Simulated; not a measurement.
# Pt3C, r2SCAN: a self-consistent calculation at fixed positions

Program: an electronic-structure code (development build), plane waves with its own PAW datasets. The cell is a known structure type with other elements put in, at an estimated volume. It was generated, and needn't be a real material.

## Input

Lengths are in Å, energies in eV and positions fractional. Keys for the starting density, mixing and convergence are left out.

```yaml
crystal:
  lattice:
    - [3.689976, 0.0, 0.0]
    - [0.0, 3.689976, 0.0]
    - [0.0, 0.0, 3.689976]
  atoms:
    - { symbol: Pt, position: [0.0, 0.5, 0.5] }
    - { symbol: Pt, position: [0.5, 0.0, 0.5] }
    - { symbol: Pt, position: [0.5, 0.5, 0.0] }
    - { symbol: C, position: [0.0, 0.0, 0.0] }
kpoints:
  mp_grid: { grid: [5, 5, 5], shift: [0.0, 0.0, 0.0] }
magnetization:
  spin_polarized: false
scf:
  occupations: { method: fermi_dirac, width: 0.021 }
  lower_state_search: "off"
hamiltonian:
  pseudopotentials: { kind: paw }
  xc: r2scan
basis:
  ecutwfc: 500
```

## Result

- Free energy: -37855.7787 eV per cell, -9463.9447 eV per atom (its zero depends on the PAW datasets)
- Energy extrapolated to zero smearing: -37855.7702 eV per cell
- Valence electrons: 58
- k-points at the start of the run: 10
- Spin: not polarised

Electrons near each atom are the smooth valence density's integral over a sphere (radii in Å: Pt 1.40, C 1.06). The spheres may overlap, only waves up to 11 Å⁻¹ are summed, and the values aren't ionic charges.

| Atom | Electrons |
|---|---|
| Pt 1 | 17.39 |
| Pt 2 | 17.39 |
| Pt 3 | 17.39 |
| C 4 | 3.22 |

Long-wave Fourier components of the smooth valence density, as its integral over the cell times exp(-iG·r), in electrons:

| h k l | d, Å | Re | Im |
|---|---|---|---|
| 0 0 1 | 3.690 | -10.1 | 0.00 |
| 0 1 0 | 3.690 | -10.1 | 0.00 |
| 1 0 0 | 3.690 | -10.1 | 0.00 |
| 0 1 1 | 2.609 | -7.57 | 0.00 |
| 0 1 -1 | 2.609 | -7.57 | 0.00 |
| 1 0 1 | 2.609 | -7.57 | 0.00 |
| 1 0 -1 | 2.609 | -7.57 | 0.00 |
| 1 1 0 | 2.609 | -7.57 | 0.00 |
| 1 -1 0 | 2.609 | -7.57 | 0.00 |
| 1 1 1 | 2.130 | 22.5 | 0.00 |
| 1 1 -1 | 2.130 | 22.5 | 0.00 |
| 1 -1 1 | 2.130 | 22.5 | 0.00 |
| 1 -1 -1 | 2.130 | 22.5 | 0.00 |
| 0 0 2 | 1.845 | 17.3 | 0.00 |

This state isn't known to be the ground state.
